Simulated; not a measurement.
# Ca2Ni2Al2H2, HSE06: a self-consistent calculation at fixed positions

Program: an electronic-structure code (development build), plane waves with its own PAW datasets. The cell is a known structure type with other elements put in, at an estimated volume. It was generated, and needn't be a real material.

## Input

Lengths are in Å, energies in eV and positions fractional. Keys for the starting density, mixing and convergence are left out.

```yaml
crystal:
  lattice:
    - [3.894714, 0.0, 0.0]
    - [0.0, 3.894714, 0.0]
    - [0.0, 0.0, 7.556358]
  atoms:
    - { symbol: Ca, position: [0.25, 0.25, 0.15473] }
    - { symbol: Ca, position: [0.75, 0.75, 0.84527] }
    - { symbol: Ni, position: [0.75, 0.25, 0.5] }
    - { symbol: Ni, position: [0.25, 0.75, 0.5] }
    - { symbol: Al, position: [0.25, 0.25, 0.65441] }
    - { symbol: Al, position: [0.75, 0.75, 0.34559] }
    - { symbol: H, position: [0.75, 0.25, 0.0] }
    - { symbol: H, position: [0.25, 0.75, 0.0] }
kpoints:
  mp_grid: { grid: [3, 3, 2], shift: [0, 0, 0] }
magnetization:
  spin_polarized: false
scf:
  occupations: { method: methfessel_paxton, width: 0.0712 }
hamiltonian:
  pseudopotentials: { kind: paw }
  xc: hse06
basis:
  ecutwfc: 420
```

## Result

The hybrid ran on the mesh above. Its free energy and density were then corrected to a 5×5×3 mesh, by adding the change that a PBE run showed between the two meshes.

- Free energy: -16420.8281 eV per cell, -2052.6035 eV per atom (its zero depends on the PAW datasets)
- Valence electrons: 64
- k-points at the start of the run: 6
- Spin: not polarised

Electrons near each atom are the smooth valence density's integral over a sphere (radii in Å: Ca 1.40, Ni 1.38, Al 1.40, H 0.66). The spheres may overlap, only waves up to 11 Å⁻¹ are summed, and the values aren't ionic charges.

| Atom | Electrons |
|---|---|
| Ca 1 | 8.52 |
| Ca 2 | 8.52 |
| Ni 3 | 17.99 |
| Ni 4 | 17.99 |
| Al 5 | 2.54 |
| Al 6 | 2.54 |
| H 7 | 0.66 |
| H 8 | 0.66 |

Long-wave Fourier components of the smooth valence density, as its integral over the cell times exp(-iG·r), in electrons:

| h k l | d, Å | Re | Im |
|---|---|---|---|
| 0 0 1 | 7.556 | -25.1 | 0.00 |
| 0 0 2 | 3.778 | 26.2 | 0.00 |
| 0 1 1 | 3.462 | -8.99 | 0.00 |
| 0 1 -1 | 3.462 | 8.99 | 0.00 |
| 1 0 1 | 3.462 | -8.99 | 0.00 |
| 1 0 -1 | 3.462 | 8.99 | 0.00 |
| 1 1 0 | 2.754 | 16.7 | 0.00 |
| 1 -1 0 | 2.754 | -16.7 | 0.00 |
| 0 1 2 | 2.712 | -10.1 | 0.00 |
| 0 1 -2 | 2.712 | 10.1 | 0.00 |
| 1 0 2 | 2.712 | -10.1 | 0.00 |
| 1 0 -2 | 2.712 | 10.1 | 0.00 |
| 1 1 1 | 2.587 | -29.1 | 0.00 |
| 1 1 -1 | 2.587 | -29.1 | 0.00 |

This state isn't known to be the ground state.
